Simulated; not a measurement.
# Ba2Ti2O6, r2SCAN +U: a self-consistent calculation at fixed positions

Program: an electronic-structure code (development build), plane waves with its own PAW datasets. The cell matches entry 9014492 of the Crystallography Open Database, at 0.971 times its volume per atom.

## Input

Lengths are in Å, energies in eV and positions fractional. Keys for the starting density, mixing and convergence are left out.

```yaml
crystal:
  lattice:
    - [-3.94329877, 0.0, 0.0]
    - [0.0, -2.80911028, 2.8190606]
    - [0.0, 5.61822056, 5.63812121]
  atoms:
    - { symbol: Ba, position: [0.0, 0.0, 0.0] }
    - { symbol: Ba, position: [0.0, 0.0, 0.5] }
    - { symbol: Ti, position: [0.5, 0.517, 0.2585] }
    - { symbol: Ti, position: [0.5, 0.517, 0.7585] }
    - { symbol: O, position: [0.0, 0.489, 0.2445] }
    - { symbol: O, position: [0.0, 0.489, 0.7445] }
    - { symbol: O, position: [0.5, 0.99233, 0.252265] }
    - { symbol: O, position: [0.5, 0.99233, 0.752265] }
    - { symbol: O, position: [0.5, 0.50453, 0.496165] }
    - { symbol: O, position: [0.5, 0.50453, 0.996165] }
kpoints:
  mp_grid: { grid: [5, 5, 3], shift: [0.5, 0.5, 0.0] }
magnetization:
  spin_polarized: false
scf:
  occupations: { method: gaussian, width: 0.0242 }
hamiltonian:
  pseudopotentials: { kind: paw }
  xc: r2scan
  hubbard:
    projectors: all-electron-ortho-atomic
    sites: [{ species: Ti, l: d, u_eff: 4.95 }]
basis:
  ecutwfc: 500
```

## Result

- Free energy: -20359.1891 eV per cell, -2035.9189 eV per atom (its zero depends on the PAW datasets)
- Energy extrapolated to zero smearing: -20359.1891 eV per cell
- Valence electrons: 80
- k-points at the start of the run: 24
- Spin: not polarised

Electrons near each atom are the smooth valence density's integral over a sphere (radii in Å: Ba 1.40, Ti 1.40, O 0.95). The spheres may overlap, only waves up to 11 Å⁻¹ are summed, and the values aren't ionic charges.

| Atom | Electrons |
|---|---|
| Ba 1 | 7.46 |
| Ba 2 | 7.46 |
| Ti 3 | 11.75 |
| Ti 4 | 11.75 |
| O 5 | 5.79 |
| O 6 | 5.79 |
| O 7 | 5.80 |
| O 8 | 5.80 |
| O 9 | 5.80 |
| O 10 | 5.80 |

Eigenvalues of the Hubbard occupation matrices (for one spin):

- Ti 3 3d: 0.16 0.16 0.16 0.29 0.29
- Ti 4 3d: 0.16 0.16 0.16 0.29 0.29

Long-wave Fourier components of the smooth valence density, as its integral over the cell times exp(-iG·r), in electrons:

| h k l | d, Å | Re | Im |
|---|---|---|---|
| 0 0 2 | 3.980 | -16.8 | 1.92 |
| 0 1 0 | 3.980 | -16.8 | 1.92 |
| 1 0 0 | 3.943 | -16.9 | 0.00 |
| 0 1 2 | 2.819 | 10.3 | -2.06 |
| 0 1 -2 | 2.809 | 10.7 | 0.00 |
| 1 0 2 | 2.801 | 10.5 | -2.74 |
| 1 0 -2 | 2.801 | 10.5 | 2.74 |
| 1 1 0 | 2.801 | 10.5 | -2.74 |
| 1 -1 0 | 2.801 | 10.5 | 2.74 |
| 1 1 2 | 2.293 | 14.5 | 3.71 |
| 1 -1 -2 | 2.293 | 14.5 | -3.71 |
| 1 1 -2 | 2.288 | 14.2 | 0.00 |
| 1 -1 2 | 2.288 | 14.2 | 0.00 |
| 0 0 4 | 1.990 | 29.2 | -0.87 |

This state isn't known to be the ground state.
